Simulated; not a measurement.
# V2O2Cl2, PBEsol with spin-orbit coupling: a self-consistent calculation at fixed positions

Program: an electronic-structure code (development build), plane waves with its own PAW datasets. The cell is a known structure type with other elements put in, then strained and with its atoms displaced. It was generated, and needn't be a real material.

## Input

Lengths are in Å, energies in eV and positions fractional. Keys for the starting density, mixing and convergence are left out.

```yaml
crystal:
  lattice:
    - [3.70252, -0.000312, 1.1e-05]
    - [-0.00028, 3.314673, -0.000328]
    - [2.5e-05, -0.000818, 8.263937]
  atoms:
    - { symbol: V, position: [0.230288, 0.238932, 0.095639], spin: 2, spin_axis: [1.0, -8.0e-05, 0.0] }
    - { symbol: V, position: [0.773572, 0.74507, 0.901796], spin: 2, spin_axis: [1.0, -8.0e-05, 0.0] }
    - { symbol: O, position: [0.25415, 0.738792, 0.978273] }
    - { symbol: O, position: [0.709552, 0.251911, 0.039296] }
    - { symbol: Cl, position: [0.240349, 0.733049, 0.320752] }
    - { symbol: Cl, position: [0.747154, 0.236858, 0.688395] }
kpoints:
  mp_grid: { grid: [5, 5, 2], shift: [0.0, 0.5, 0.5] }
magnetization:
  noncollinear: true
  spin_orbit: true
scf:
  occupations: { method: fermi_dirac }
hamiltonian:
  pseudopotentials: { kind: paw_fr }
  xc: pbesol
basis:
  ecutwfc: 420
```

## Result

- Free energy: -9019.3011 eV per cell, -1503.2169 eV per atom (its zero depends on the PAW datasets)
- Energy extrapolated to zero smearing: -9019.2382 eV per cell
- Valence electrons: 52
- k-points at the start of the run: 50
- Spin: spinor wavefunctions
- Total spin moment of the cell: about (4.0, 0.0, 0.0) μB

Electrons near each atom are the smooth valence density's integral over a sphere (radii in Å: V 1.40, O 0.95, Cl 1.28). The spheres may overlap, only waves up to 11 Å⁻¹ are summed, and the values aren't ionic charges. The spin moments are the program's own, under a smooth weight round each atom that overlaps its neighbours', so an atom can show some of a neighbour's spin and they needn't add up to the total.

| Atom | Electrons | Spin moment (x, y, z), μB |
|---|---|---|
| V 1 | 13.12 | 1.60, -0.01, -0.06 |
| V 2 | 12.79 | 1.77, 0.01, 0.06 |
| O 3 | 5.84 | 0.41, 0.00, 0.00 |
| O 4 | 5.81 | 0.39, 0.00, 0.00 |
| Cl 5 | 6.18 | 0.02, 0.00, 0.00 |
| Cl 6 | 6.21 | 0.04, 0.00, 0.00 |

Long-wave Fourier components of the smooth valence density, as its integral over the cell times exp(-iG·r), in electrons:

| h k l | d, Å | Re | Im |
|---|---|---|---|
| 0 0 1 | 8.264 | 25.8 | -0.34 |
| 0 0 2 | 4.132 | 9.75 | -0.53 |
| 1 0 0 | 3.703 | 1.37 | -0.14 |
| 1 0 1 | 3.379 | -15.1 | 0.04 |
| 1 0 -1 | 3.379 | 16.3 | -0.25 |
| 0 1 0 | 3.315 | -0.15 | 0.01 |
| 0 1 -1 | 3.077 | 4.64 | -0.29 |
| 0 1 1 | 3.076 | -4.73 | -0.04 |
| 1 0 2 | 2.757 | -7.45 | -0.12 |
| 1 0 -2 | 2.757 | 6.68 | -1.83 |
| 0 0 3 | 2.755 | 8.83 | -1.75 |
| 0 1 -2 | 2.586 | 20.6 | 1.47 |
| 0 1 2 | 2.585 | -20.9 | -0.78 |
| 1 -1 0 | 2.470 | 1.66 | -1.28 |

This state isn't known to be the ground state.
